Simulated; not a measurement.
# Eu4Au2P4O2, r2SCAN: a self-consistent calculation at fixed positions

Program: an electronic-structure code (development build), plane waves with its own PAW datasets. The cell is a known structure type with other elements put in, at an estimated volume. It was generated, and needn't be a real material.

## Input

Lengths are in Å, energies in eV and positions fractional. Keys for the starting density, mixing and convergence are left out.

```yaml
crystal:
  lattice:
    - [0.0, 4.26746423, 0.0]
    - [7.58871186, -2.13373211, 0.0]
    - [-1.02862461, 2.13373211, -7.57850644]
  atoms:
    - { symbol: Eu, position: [0.13209, 0.95247, 0.68829] }
    - { symbol: Eu, position: [0.86791, 0.04753, 0.31171] }
    - { symbol: Eu, position: [0.17322, 0.61468, 0.26824] }
    - { symbol: Eu, position: [0.82678, 0.38532, 0.73176] }
    - { symbol: Au, position: [0.4117, 0.69816, 0.87476] }
    - { symbol: Au, position: [0.5883, 0.30184, 0.12524] }
    - { symbol: P, position: [0.1487, 0.2689, 0.9715] }
    - { symbol: P, position: [0.8513, 0.7311, 0.0285] }
    - { symbol: P, position: [0.5495, 0.646, 0.547] }
    - { symbol: P, position: [0.4505, 0.354, 0.453] }
    - { symbol: O, position: [0.277, 0.9241, 0.3701] }
    - { symbol: O, position: [0.723, 0.0759, 0.6299] }
kpoints:
  mp_grid: { grid: [5, 3, 3], shift: [0.5, 0.5, 0.0] }
magnetization:
  spin_polarized: false
scf:
  occupations: { method: fermi_dirac }
  lower_state_search: standard
hamiltonian:
  pseudopotentials: { kind: paw }
  xc: r2scan
basis:
  ecutwfc: 500
```

## Result

- Free energy: -65608.0536 eV per cell, -5467.3378 eV per atom (its zero depends on the PAW datasets)
- Energy extrapolated to zero smearing: -65607.9326 eV per cell
- Valence electrons: 138
- k-points at the start of the run: 23
- Spin: not polarised

Electrons near each atom are the smooth valence density's integral over a sphere (radii in Å: Eu 1.40, Au 1.40, P 1.39, O 0.95). The spheres may overlap, only waves up to 11 Å⁻¹ are summed, and the values aren't ionic charges.

| Atom | Electrons |
|---|---|
| Eu 1 | 14.62 |
| Eu 2 | 14.62 |
| Eu 3 | 14.67 |
| Eu 4 | 14.67 |
| Au 5 | 18.04 |
| Au 6 | 18.04 |
| P 7 | 4.64 |
| P 8 | 4.64 |
| P 9 | 4.65 |
| P 10 | 4.65 |
| O 11 | 5.67 |
| O 12 | 5.67 |

Long-wave Fourier components of the smooth valence density, as its integral over the cell times exp(-iG·r), in electrons:

| h k l | d, Å | Re | Im |
|---|---|---|---|
| 0 0 1 | 7.579 | 2.17 | 0.00 |
| 0 1 0 | 7.520 | -0.91 | 0.00 |
| 0 1 -1 | 5.738 | -10.6 | 0.00 |
| 0 1 1 | 5.011 | -25.5 | 0.00 |
| 1 -1 1 | 4.000 | -1.10 | 0.00 |
| 1 0 0 | 4.000 | -1.08 | 0.00 |
| 1 -1 0 | 3.926 | -15.8 | 0.00 |
| 1 0 1 | 3.926 | -15.8 | 0.00 |
| 0 0 2 | 3.789 | -29.7 | 0.00 |
| 0 2 0 | 3.760 | -0.89 | 0.00 |
| 0 1 -2 | 3.583 | 22.4 | 0.00 |
| 0 2 -1 | 3.564 | -15.1 | 0.00 |
| 1 -1 2 | 3.245 | -12.7 | 0.00 |
| 1 0 -1 | 3.245 | -12.7 | 0.00 |

This state isn't known to be the ground state.
